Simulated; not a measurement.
# Ca2Li2Sb2, r2SCAN: a self-consistent calculation at fixed positions

Program: an electronic-structure code (development build), plane waves with its own PAW datasets. The cell is a known structure type with other elements put in, at an estimated volume. It was generated, and needn't be a real material.

## Input

Lengths are in Å, energies in eV and positions fractional. Keys for the starting density, mixing and convergence are left out.

```yaml
crystal:
  lattice:
    - [4.666576, 0.0, 0.0]
    - [-2.333288, 4.041374, 0.0]
    - [0.0, 0.0, 7.570548]
  atoms:
    - { symbol: Ca, position: [0.3333, 0.6667, 0.0] }
    - { symbol: Ca, position: [0.6666, 0.3333, 0.5] }
    - { symbol: Li, position: [0.0, 0.0, 0.159] }
    - { symbol: Li, position: [0.0, 0.0, 0.659] }
    - { symbol: Sb, position: [0.3333, 0.6667, 0.391] }
    - { symbol: Sb, position: [0.6666, 0.3333, 0.891] }
kpoints:
  mp_grid: { grid: [5, 5, 3], shift: [0.0, 0.0, 0.0] }
magnetization:
  spin_polarized: false
scf:
  occupations: { method: fermi_dirac, width: 0.0116 }
  lower_state_search: "off"
hamiltonian:
  pseudopotentials: { kind: paw }
  xc: r2scan
basis:
  ecutwfc: 500
```

## Result

- Free energy: -17055.5031 eV per cell, -2842.5838 eV per atom (its zero depends on the PAW datasets)
- Energy extrapolated to zero smearing: -17055.5031 eV per cell
- Valence electrons: 56
- k-points at the start of the run: 24
- Spin: not polarised

Electrons near each atom are the smooth valence density's integral over a sphere (radii in Å: Ca 1.40, Li 1.40, Sb 1.40). The spheres may overlap, only waves up to 11 Å⁻¹ are summed, and the values aren't ionic charges.

| Atom | Electrons |
|---|---|
| Ca 1 | 8.65 |
| Ca 2 | 8.65 |
| Li 3 | 2.45 |
| Li 4 | 2.45 |
| Sb 5 | 13.40 |
| Sb 6 | 13.40 |

Long-wave Fourier components of the smooth valence density, as the integral over the cell of the density times exp(-iG·r), in electrons:

| h k l | d, Å | Re | Im |
|---|---|---|---|
| 0 1 0 | 4.041 | -13.8 | 0.00 |
| 1 0 0 | 4.041 | -13.8 | -0.01 |
| 1 -1 0 | 4.041 | -13.8 | -0.01 |
| 0 0 2 | 3.785 | 15.9 | 17.3 |
| 0 1 1 | 3.565 | 11.2 | -2.71 |
| 0 1 -1 | 3.565 | -11.2 | -2.71 |
| 1 0 1 | 3.565 | -11.2 | 2.71 |
| 1 0 -1 | 3.565 | 11.2 | 2.72 |
| 1 -1 1 | 3.565 | 11.2 | -2.71 |
| 1 -1 -1 | 3.565 | -11.2 | -2.72 |
| 0 1 2 | 2.763 | -8.34 | -11.1 |
| 0 1 -2 | 2.763 | -8.34 | 11.1 |
| 1 0 2 | 2.763 | -8.34 | -11.1 |
| 1 0 -2 | 2.763 | -8.34 | 11.1 |

This state isn't known to be the ground state.
